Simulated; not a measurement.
# Ga2CaAl2, r2SCAN: a self-consistent calculation at fixed positions

Program: an electronic-structure code (development build), plane waves with its own PAW datasets. The cell is strained, with displaced atoms. It was generated, and needn't be a real material.

## Input

Lengths are in Å, energies in eV and positions fractional. Keys for the starting density, mixing and convergence are left out.

```yaml
crystal:
  lattice:
    - [0.02587, 4.146766, -0.012461]
    - [4.205294, 0.02587, -0.020018]
    - [2.141354, 2.10236, -5.306619]
  atoms:
    - { symbol: Ga, position: [0.418836, 0.360589, 0.209039] }
    - { symbol: Ga, position: [0.601669, 0.604243, 0.804985] }
    - { symbol: Ca, position: [0.96435, 0.985791, 0.018273] }
    - { symbol: Al, position: [0.714109, 0.360355, 0.502188] }
    - { symbol: Al, position: [0.308579, 0.759224, 0.466868] }
kpoints:
  mp_grid: { grid: [5, 5, 4], shift: [0.0, 0.5, 0.5] }
magnetization:
  spin_polarized: false
scf:
  occupations: { method: fermi_dirac }
  lower_state_search: "off"
hamiltonian:
  pseudopotentials: { kind: paw }
  xc: r2scan
basis:
  ecutwfc: 500
```

## Result

- Free energy: -10483.3589 eV per cell, -2096.6718 eV per atom (its zero depends on the PAW datasets)
- Energy extrapolated to zero smearing: -10483.3350 eV per cell
- Valence electrons: 42
- k-points at the start of the run: 50
- Spin: not polarised

Electrons near each atom are the smooth valence density's integral over a sphere (radii in Å: Ga 1.40, Ca 1.40, Al 1.40). The spheres may overlap, only waves up to 11 Å⁻¹ are summed, and the values aren't ionic charges.

| Atom | Electrons |
|---|---|
| Ga 1 | 12.61 |
| Ga 2 | 12.50 |
| Ca 3 | 8.54 |
| Al 4 | 2.30 |
| Al 5 | 2.30 |

Long-wave Fourier components of the smooth valence density, as the integral over the cell of the density times exp(-iG·r), in electrons:

| h k l | d, Å | Re | Im |
|---|---|---|---|
| 0 0 1 | 5.290 | 11.1 | -1.57 |
| 0 1 1 | 3.921 | -10.4 | -1.66 |
| 0 1 0 | 3.895 | -8.77 | -0.76 |
| 1 0 1 | 3.868 | -8.61 | 2.47 |
| 1 0 0 | 3.853 | -11.4 | 2.70 |
| 1 1 1 | 2.971 | 22.6 | 1.53 |
| 1 -1 0 | 2.934 | 22.2 | -2.60 |
| 0 1 2 | 2.715 | 8.21 | -0.52 |
| 1 0 2 | 2.694 | 11.6 | -1.04 |
| 0 1 -1 | 2.689 | 12.7 | 2.13 |
| 1 0 -1 | 2.679 | 9.61 | 1.53 |
| 0 0 2 | 2.645 | -8.67 | 0.20 |
| 1 1 2 | 2.603 | 11.4 | 0.00 |
| 1 1 0 | 2.578 | 8.73 | 1.48 |

This state isn't known to be the ground state.
